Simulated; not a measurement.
# Ge5Te5Pt2O4, PBE: a self-consistent calculation at fixed positions

Program: an electronic-structure code (development build), plane waves with its own PAW datasets. The cell is a stack of two films. It was generated, and needn't be a real material.

## Input

Lengths are in Å, energies in eV and positions fractional. Keys for the starting density, mixing and convergence are left out.

```yaml
crystal:
  lattice:
    - [4.446266, 0.012359, 0.1467]
    - [-0.012282, -4.53362, 0.036846]
    - [0.596046, -0.150643, 17.704995]
  atoms:
    - { symbol: Ge, position: [0.187002, 0.619592, 0.079106] }
    - { symbol: Ge, position: [0.692896, 0.124366, 0.238248] }
    - { symbol: Ge, position: [0.157979, 0.614206, 0.39654] }
    - { symbol: Ge, position: [0.665392, 0.159039, 0.547737] }
    - { symbol: Ge, position: [0.149312, 0.585533, 0.707903] }
    - { symbol: Te, position: [0.733392, 0.152677, 0.071757] }
    - { symbol: Te, position: [0.124723, 0.626006, 0.240384] }
    - { symbol: Te, position: [0.673971, 0.110145, 0.386493] }
    - { symbol: Te, position: [0.194033, 0.669284, 0.556009] }
    - { symbol: Te, position: [0.70121, 0.137921, 0.711751] }
    - { symbol: Pt, position: [0.078372, 0.070664, 0.837144] }
    - { symbol: Pt, position: [0.601334, 0.598851, 0.936426] }
    - { symbol: O, position: [0.486908, 0.375546, 0.831033] }
    - { symbol: O, position: [0.78761, 0.736193, 0.837277] }
    - { symbol: O, position: [0.225596, 0.818326, 0.933334] }
    - { symbol: O, position: [0.954518, 0.262589, 0.929729] }
kpoints:
  mp_grid: { grid: [4, 4, 1], shift: [0.5, 0.0, 0.5] }
magnetization:
  spin_polarized: false
scf:
  occupations: { method: fermi_dirac }
  lower_state_search: "off"
hamiltonian:
  pseudopotentials: { kind: paw }
  xc: pbe
basis:
  ecutwfc: 420
```

## Result

- Free energy: -83677.5628 eV per cell, -5229.8477 eV per atom (its zero depends on the PAW datasets)
- Energy extrapolated to zero smearing: -83677.4071 eV per cell
- Valence electrons: 210
- k-points at the start of the run: 8
- Spin: not polarised

Electrons near each atom are the smooth valence density's integral over a sphere (radii in Å: Ge 1.40, Te 1.40, Pt 1.40, O 0.95). The spheres may overlap, only waves up to 11 Å⁻¹ are summed, and the values aren't ionic charges.

| Atom | Electrons |
|---|---|
| Ge 1 | 12.46 |
| Ge 2 | 12.64 |
| Ge 3 | 12.56 |
| Ge 4 | 12.51 |
| Ge 5 | 12.53 |
| Te 6 | 13.95 |
| Te 7 | 14.07 |
| Te 8 | 14.09 |
| Te 9 | 14.08 |
| Te 10 | 13.96 |
| Pt 11 | 17.02 |
| Pt 12 | 16.93 |
| O 13 | 5.40 |
| O 14 | 5.57 |
| O 15 | 5.50 |
| O 16 | 5.53 |

Long-wave Fourier components of the smooth valence density, as its integral over the cell times exp(-iG·r), in electrons:

| h k l | d, Å | Re | Im |
|---|---|---|---|
| 0 0 1 | 17.674 | 12.5 | 13.8 |
| 0 0 2 | 8.837 | -2.14 | 16.4 |
| 0 0 3 | 5.891 | -3.82 | 6.03 |
| 0 1 0 | 4.533 | -3.87 | -1.03 |
| 1 0 0 | 4.439 | 12.8 | 8.30 |
| 0 0 4 | 4.418 | -2.85 | -5.39 |
| 0 1 1 | 4.409 | -2.15 | 4.23 |
| 1 0 1 | 4.375 | 4.57 | 6.94 |
| 0 1 -1 | 4.373 | -8.08 | 0.70 |
| 1 0 -1 | 4.239 | 0.12 | 3.86 |
| 1 0 2 | 4.077 | -15.9 | 0.04 |
| 0 1 2 | 4.061 | -10.7 | 13.6 |
| 0 1 -2 | 4.006 | -6.07 | 4.52 |
| 1 0 -2 | 3.865 | -10.1 | -0.45 |

This state isn't known to be the ground state.
